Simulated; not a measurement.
# Dy4In2Ge3, r2SCAN: a self-consistent calculation at fixed positions

Program: an electronic-structure code (development build), plane waves with its own PAW datasets. The cell is a crystal's, with a point defect. It was generated, and needn't be a real material.

## Input

Lengths are in Å, energies in eV and positions fractional. Keys for the starting density, mixing and convergence are left out.

```yaml
crystal:
  lattice:
    - [7.288273, 0.002674, -0.010016]
    - [0.002674, 7.302731, -0.014026]
    - [-0.005724, -0.008015, 4.179325]
  atoms:
    - { symbol: Dy, position: [0.209297, 0.707475, 0.496606] }
    - { symbol: Dy, position: [0.336693, 0.196479, 0.476148] }
    - { symbol: Dy, position: [0.782442, 0.330304, 0.472226] }
    - { symbol: Dy, position: [0.657467, 0.816762, 0.469279] }
    - { symbol: In, position: [0.022121, 0.989951, 0.996019] }
    - { symbol: In, position: [0.532207, 0.500333, 0.022432] }
    - { symbol: Ge, position: [0.394696, 0.904668, 0.977991] }
    - { symbol: Ge, position: [0.137798, 0.39973, 0.020354] }
    - { symbol: Ge, position: [0.862303, 0.623371, 0.010135] }
kpoints:
  mp_grid: { grid: [3, 3, 4], shift: [0.5, 0.0, 0.5] }
magnetization:
  spin_polarized: false
scf:
  occupations: { method: fermi_dirac }
  lower_state_search: standard
hamiltonian:
  pseudopotentials: { kind: paw }
  xc: r2scan
basis:
  ecutwfc: 500
```

## Result

- Free energy: -66591.3711 eV per cell, -7399.0412 eV per atom (its zero depends on the PAW datasets)
- Energy extrapolated to zero smearing: -66590.7468 eV per cell
- Valence electrons: 148
- k-points at the start of the run: 18
- Spin: not polarised

Electrons near each atom are the smooth valence density's integral over a sphere (radii in Å: Dy 1.40, In 1.40, Ge 1.40). The spheres may overlap, only waves up to 11 Å⁻¹ are summed, and the values aren't ionic charges.

| Atom | Electrons |
|---|---|
| Dy 1 | 17.86 |
| Dy 2 | 17.87 |
| Dy 3 | 17.85 |
| Dy 4 | 17.90 |
| In 5 | 11.47 |
| In 6 | 11.68 |
| Ge 7 | 13.17 |
| Ge 8 | 13.04 |
| Ge 9 | 13.17 |

Long-wave Fourier components of the smooth valence density, as its integral over the cell times exp(-iG·r), in electrons:

| h k l | d, Å | Re | Im |
|---|---|---|---|
| 0 1 0 | 7.303 | -9.31 | 10.6 |
| 1 0 0 | 7.288 | -4.38 | -7.47 |
| 1 1 0 | 5.160 | -12.5 | -14.6 |
| 1 -1 0 | 5.157 | -4.37 | -8.55 |
| 0 0 1 | 4.179 | -7.44 | -9.97 |
| 0 2 0 | 3.651 | -15.4 | 17.3 |
| 2 0 0 | 3.644 | -21.9 | 2.88 |
| 0 1 -1 | 3.633 | -4.50 | 2.94 |
| 1 0 -1 | 3.630 | 10.8 | -6.40 |
| 0 1 1 | 3.621 | -9.59 | 10.5 |
| 1 0 1 | 3.621 | 17.3 | -4.48 |
| 1 2 0 | 3.265 | -6.65 | -5.83 |
| 1 -2 0 | 3.264 | 17.0 | 9.18 |
| 2 1 0 | 3.262 | 24.6 | 10.5 |

This state isn't known to be the ground state.
